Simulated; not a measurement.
# PbCl6Zn, a composed functional: a self-consistent calculation at fixed positions

Program: an electronic-structure code (development build), plane waves with its own PAW datasets. The cell is a known structure type with other elements put in, at an estimated volume. It was generated, and needn't be a real material.

## Input

Lengths are in Å, energies in eV and positions fractional. Keys for the starting density, mixing and convergence are left out.

```yaml
crystal:
  lattice:
    - [3.230019, 5.594553, 0.0]
    - [-3.230019, 5.594553, 0.0]
    - [0.0, -3.729698, 5.848342]
  atoms:
    - { symbol: Pb, position: [0.5, 0.5, 0.5] }
    - { symbol: Cl, position: [0.239, 0.619, 0.76] }
    - { symbol: Cl, position: [0.902, 0.239, 0.76] }
    - { symbol: Cl, position: [0.619, 0.902, 0.76] }
    - { symbol: Cl, position: [0.761, 0.381, 0.24] }
    - { symbol: Cl, position: [0.098, 0.761, 0.24] }
    - { symbol: Cl, position: [0.381, 0.098, 0.24] }
    - { symbol: Zn, position: [0.0, 0.0, 0.0] }
kpoints:
  mp_grid: { grid: [4, 4, 3], shift: [0.5, 0.5, 0.5] }
magnetization:
  spin_polarized: false
scf:
  occupations: { method: fermi_dirac }
  lower_state_search: "off"
hamiltonian:
  pseudopotentials: { kind: paw }
  xc:
    exchange: { pbe: { weight: 1.0, kappa: 0.45, mu: 0.2052 } }
    correlation: { pbe: { weight: 1.0, beta: 0.0589 } }
basis:
  ecutwfc: 420
```

## Result

- Free energy: -21619.9556 eV per cell, -2702.4944 eV per atom (its zero depends on the PAW datasets)
- Energy extrapolated to zero smearing: -21619.9472 eV per cell
- Valence electrons: 68
- k-points at the start of the run: 24
- Spin: not polarised

Electrons near each atom are the smooth valence density's integral over a sphere (radii in Å: Pb 1.40, Cl 1.28, Zn 1.40). The spheres may overlap, only waves up to 11 Å⁻¹ are summed, and the values aren't ionic charges.

| Atom | Electrons |
|---|---|
| Pb 1 | 11.82 |
| Cl 2 | 6.13 |
| Cl 3 | 6.13 |
| Cl 4 | 6.13 |
| Cl 5 | 6.13 |
| Cl 6 | 6.13 |
| Cl 7 | 6.13 |
| Zn 8 | 11.15 |

Long-wave Fourier components of the smooth valence density, as its integral over the cell times exp(-iG·r), in electrons:

| h k l | d, Å | Re | Im |
|---|---|---|---|
| 0 0 1 | 5.848 | 1.45 | 0.00 |
| 0 1 0 | 5.330 | 1.17 | 0.00 |
| 1 1 -1 | 5.330 | 1.17 | 0.00 |
| 1 0 0 | 5.330 | 1.17 | 0.00 |
| 0 1 -1 | 4.717 | 23.0 | 0.00 |
| 1 1 0 | 4.717 | 23.0 | 0.00 |
| 1 0 -1 | 4.717 | 23.0 | 0.00 |
| 1 1 -2 | 3.452 | 15.0 | 0.00 |
| 0 1 1 | 3.452 | 15.0 | 0.00 |
| 1 0 1 | 3.452 | 15.0 | 0.00 |
| 1 2 -1 | 3.230 | 5.50 | 0.00 |
| 2 1 -1 | 3.230 | 5.50 | 0.00 |
| 1 -1 0 | 3.230 | 5.50 | 0.00 |
| 0 1 -2 | 2.973 | 0.17 | 0.00 |

This state isn't known to be the ground state.
